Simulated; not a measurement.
# Ca2Ba2N2O6, PBE: a self-consistent calculation at fixed positions

Program: an electronic-structure code (development build), plane waves with its own PAW datasets. The cell is a known structure type with other elements put in, at an estimated volume. It was generated, and needn't be a real material.

## Input

Lengths are in Å, energies in eV and positions fractional. Keys for the starting density, mixing and convergence are left out.

```yaml
crystal:
  lattice:
    - [5.286379, 0.0, 0.0]
    - [-2.64319, 4.578141, 0.0]
    - [0.0, 0.0, 12.785755]
  atoms:
    - { symbol: Ca, position: [0.3333, 0.6667, 0.305] }
    - { symbol: Ca, position: [0.6666, 0.3333, 0.805] }
    - { symbol: Ba, position: [0.3333, 0.6667, 0.0] }
    - { symbol: Ba, position: [0.6666, 0.3333, 0.5] }
    - { symbol: "N", position: [0.0, 0.0, 0.422] }
    - { symbol: "N", position: [0.0, 0.0, 0.922] }
    - { symbol: O, position: [0.137, 0.863, 0.425] }
    - { symbol: O, position: [0.274, 0.137, 0.925] }
    - { symbol: O, position: [0.137, 0.274, 0.425] }
    - { symbol: O, position: [0.863, 0.137, 0.925] }
    - { symbol: O, position: [0.726, 0.863, 0.425] }
    - { symbol: O, position: [0.863, 0.726, 0.925] }
kpoints:
  mp_grid: { grid: [4, 4, 2], shift: [0.0, 0.0, 0.5] }
magnetization:
  spin_polarized: false
scf:
  occupations: { method: fermi_dirac }
  lower_state_search: "off"
hamiltonian:
  pseudopotentials: { kind: paw }
  xc: pbe
basis:
  ecutwfc: 420
```

## Result

- Free energy: -19700.5412 eV per cell, -1641.7118 eV per atom (its zero depends on the PAW datasets)
- Energy extrapolated to zero smearing: -19700.3952 eV per cell
- Valence electrons: 86
- k-points at the start of the run: 10
- Spin: not polarised

Electrons near each atom are the smooth valence density's integral over a sphere (radii in Å: Ca 1.40, Ba 1.40, N 1.02, O 0.95). The spheres may overlap, only waves up to 11 Å⁻¹ are summed, and the values aren't ionic charges.

| Atom | Electrons |
|---|---|
| Ca 1 | 8.41 |
| Ca 2 | 8.41 |
| Ba 3 | 7.36 |
| Ba 4 | 7.36 |
| N 5 | 6.86 |
| N 6 | 6.86 |
| O 7 | 6.05 |
| O 8 | 6.05 |
| O 9 | 6.05 |
| O 10 | 6.05 |
| O 11 | 6.05 |
| O 12 | 6.05 |

Long-wave Fourier components of the smooth valence density, as its integral over the cell times exp(-iG·r), in electrons:

| h k l | d, Å | Re | Im |
|---|---|---|---|
| 0 0 2 | 6.393 | 26.7 | 45.2 |
| 0 1 0 | 4.578 | 6.71 | 0.00 |
| 1 0 0 | 4.578 | 6.70 | 0.00 |
| 1 -1 0 | 4.578 | 6.70 | 0.00 |
| 0 1 1 | 4.310 | 13.9 | 0.59 |
| 0 1 -1 | 4.310 | -13.9 | 0.59 |
| 1 -1 1 | 4.310 | 13.9 | 0.59 |
| 1 -1 -1 | 4.310 | -13.9 | 0.59 |
| 1 0 1 | 4.310 | -13.9 | -0.59 |
| 1 0 -1 | 4.310 | 13.9 | -0.59 |
| 0 1 2 | 3.722 | 10.8 | 10.9 |
| 0 1 -2 | 3.722 | 10.8 | -10.9 |
| 1 -1 2 | 3.722 | 10.8 | 10.9 |
| 1 -1 -2 | 3.722 | 10.8 | -10.9 |

This state isn't known to be the ground state.
